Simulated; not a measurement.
# Cd2Si8Hf, r2SCAN: a self-consistent calculation at fixed positions

Program: an electronic-structure code (development build), plane waves with its own PAW datasets. The cell is a crystal's, with a point defect. It was generated, and needn't be a real material.

## Input

Lengths are in Å, energies in eV and positions fractional. Keys for the starting density, mixing and convergence are left out.

```yaml
crystal:
  lattice:
    - [5.326004, -0.002596, -0.012532]
    - [-0.002557, 5.259598, 0.020042]
    - [1.255736, 0.028556, 7.664273]
  atoms:
    - { symbol: Cd, position: [0.988478, 0.026946, 0.999059] }
    - { symbol: Cd, position: [0.002903, 0.521704, 0.504408] }
    - { symbol: Si, position: [0.269722, 0.286152, 0.742802] }
    - { symbol: Si, position: [0.744542, 0.766538, 0.735063] }
    - { symbol: Si, position: [0.743469, 0.657052, 0.269325] }
    - { symbol: Si, position: [0.254638, 0.199582, 0.250281] }
    - { symbol: Si, position: [0.423093, 0.889979, 0.403233] }
    - { symbol: Si, position: [0.593677, 0.396959, 0.093144] }
    - { symbol: Si, position: [0.601994, 0.097662, 0.595482] }
    - { symbol: Si, position: [0.392795, 0.613354, 0.907866] }
    - { symbol: Hf, position: [0.811484, 0.219779, 0.295666] }
kpoints:
  mp_grid: { grid: [4, 4, 3], shift: [0.0, 0.5, 0.5] }
magnetization:
  spin_polarized: false
scf:
  occupations: { method: fermi_dirac }
  lower_state_search: "off"
hamiltonian:
  pseudopotentials: { kind: paw }
  xc: r2scan
basis:
  ecutwfc: 500
```

## Result

- Free energy: -37374.1432 eV per cell, -3397.6494 eV per atom (its zero depends on the PAW datasets)
- Energy extrapolated to zero smearing: -37374.0663 eV per cell
- Valence electrons: 98
- k-points at the start of the run: 24
- Spin: not polarised

Electrons near each atom are the smooth valence density's integral over a sphere (radii in Å: Cd 1.40, Si 1.40, Hf 1.40). The spheres may overlap, only waves up to 11 Å⁻¹ are summed, and the values aren't ionic charges.

| Atom | Electrons |
|---|---|
| Cd 1 | 18.89 |
| Cd 2 | 19.03 |
| Si 3 | 3.39 |
| Si 4 | 3.45 |
| Si 5 | 3.89 |
| Si 6 | 3.77 |
| Si 7 | 3.76 |
| Si 8 | 4.05 |
| Si 9 | 3.94 |
| Si 10 | 3.54 |
| Hf 11 | 24.82 |

Long-wave Fourier components of the smooth valence density, as its integral over the cell times exp(-iG·r), in electrons:

| h k l | d, Å | Re | Im |
|---|---|---|---|
| 0 0 1 | 7.667 | -7.63 | -22.6 |
| 0 1 0 | 5.260 | 3.27 | -22.6 |
| 1 0 0 | 5.258 | 33.6 | 21.9 |
| 1 0 1 | 4.700 | 17.2 | -12.3 |
| 0 1 1 | 4.353 | 5.12 | -3.15 |
| 0 1 -1 | 4.322 | 45.6 | 4.35 |
| 1 0 -1 | 4.046 | -20.4 | 2.28 |
| 0 0 2 | 3.833 | 9.47 | 10.1 |
| 1 -1 0 | 3.723 | -13.0 | 12.0 |
| 1 1 0 | 3.714 | 15.4 | -3.83 |
| 1 1 1 | 3.509 | 20.6 | -21.1 |
| 1 -1 1 | 3.500 | 43.3 | 17.4 |
| 1 0 2 | 3.363 | 14.7 | -10.6 |
| 1 -1 -1 | 3.216 | 27.5 | -12.4 |

This state isn't known to be the ground state.
